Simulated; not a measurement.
# O2Rb2Hg, r2SCAN: a self-consistent calculation at fixed positions

Program: an electronic-structure code (development build), plane waves with its own PAW datasets. The cell matches entry 1537429 of the Crystallography Open Database, at 0.963 times its volume per atom.

## Input

Lengths are in Å, energies in eV and positions fractional. Keys for the starting density, mixing and convergence are left out.

```yaml
crystal:
  lattice:
    - [-2.03942855, 2.03942855, 7.0071407]
    - [2.03942855, -2.03942855, 7.0071407]
    - [2.03942855, 2.03942855, -7.0071407]
  atoms:
    - { symbol: O, position: [0.138, 0.138, 0.0] }
    - { symbol: O, position: [0.862, 0.862, 0.0] }
    - { symbol: Rb, position: [0.338, 0.338, 0.0] }
    - { symbol: Rb, position: [0.662, 0.662, 0.0] }
    - { symbol: Hg, position: [0.0, 0.0, 0.0] }
kpoints:
  mp_grid: { grid: [5, 5, 6], shift: [0.5, 0.5, 0.0] }
magnetization:
  spin_polarized: false
scf:
  occupations: { method: fermi_dirac, width: 0.0667 }
  lower_state_search: "off"
hamiltonian:
  pseudopotentials: { kind: paw }
  xc: r2scan
basis:
  ecutwfc: 500
```

## Result

- Free energy: -21521.5020 eV per cell, -4304.3004 eV per atom (its zero depends on the PAW datasets)
- Energy extrapolated to zero smearing: -21521.5020 eV per cell
- Valence electrons: 50
- k-points at the start of the run: 48
- Spin: not polarised

Electrons near each atom are the smooth valence density's integral over a sphere (radii in Å: O 0.95, Rb 1.40, Hg 1.40). The spheres may overlap, only waves up to 11 Å⁻¹ are summed, and the values aren't ionic charges.

| Atom | Electrons |
|---|---|
| O 1 | 5.64 |
| O 2 | 5.64 |
| Rb 3 | 7.50 |
| Rb 4 | 7.50 |
| Hg 5 | 18.99 |

Long-wave Fourier components of the smooth valence density, as its integral over the cell times exp(-iG·r), in electrons:

| h k l | d, Å | Re | Im |
|---|---|---|---|
| 1 1 -1 | 7.007 | 9.34 | 0.00 |
| 0 1 0 | 3.916 | 15.9 | 0.00 |
| 0 1 -1 | 3.916 | 15.9 | 0.00 |
| 1 0 0 | 3.916 | 15.9 | 0.00 |
| 1 0 -1 | 3.916 | 15.9 | 0.00 |
| 2 2 -2 | 3.504 | -1.74 | 0.00 |
| 1 2 -2 | 3.072 | 13.3 | 0.00 |
| 1 2 -1 | 3.072 | 13.3 | 0.00 |
| 2 1 -2 | 3.072 | 13.3 | 0.00 |
| 2 1 -1 | 3.072 | 13.3 | 0.00 |
| 0 0 1 | 2.884 | 28.7 | 0.00 |
| 1 -1 0 | 2.884 | 28.7 | 0.00 |
| 0 2 -1 | 2.667 | 6.62 | 0.00 |
| 1 1 0 | 2.667 | 6.62 | 0.00 |

This state isn't known to be the ground state.
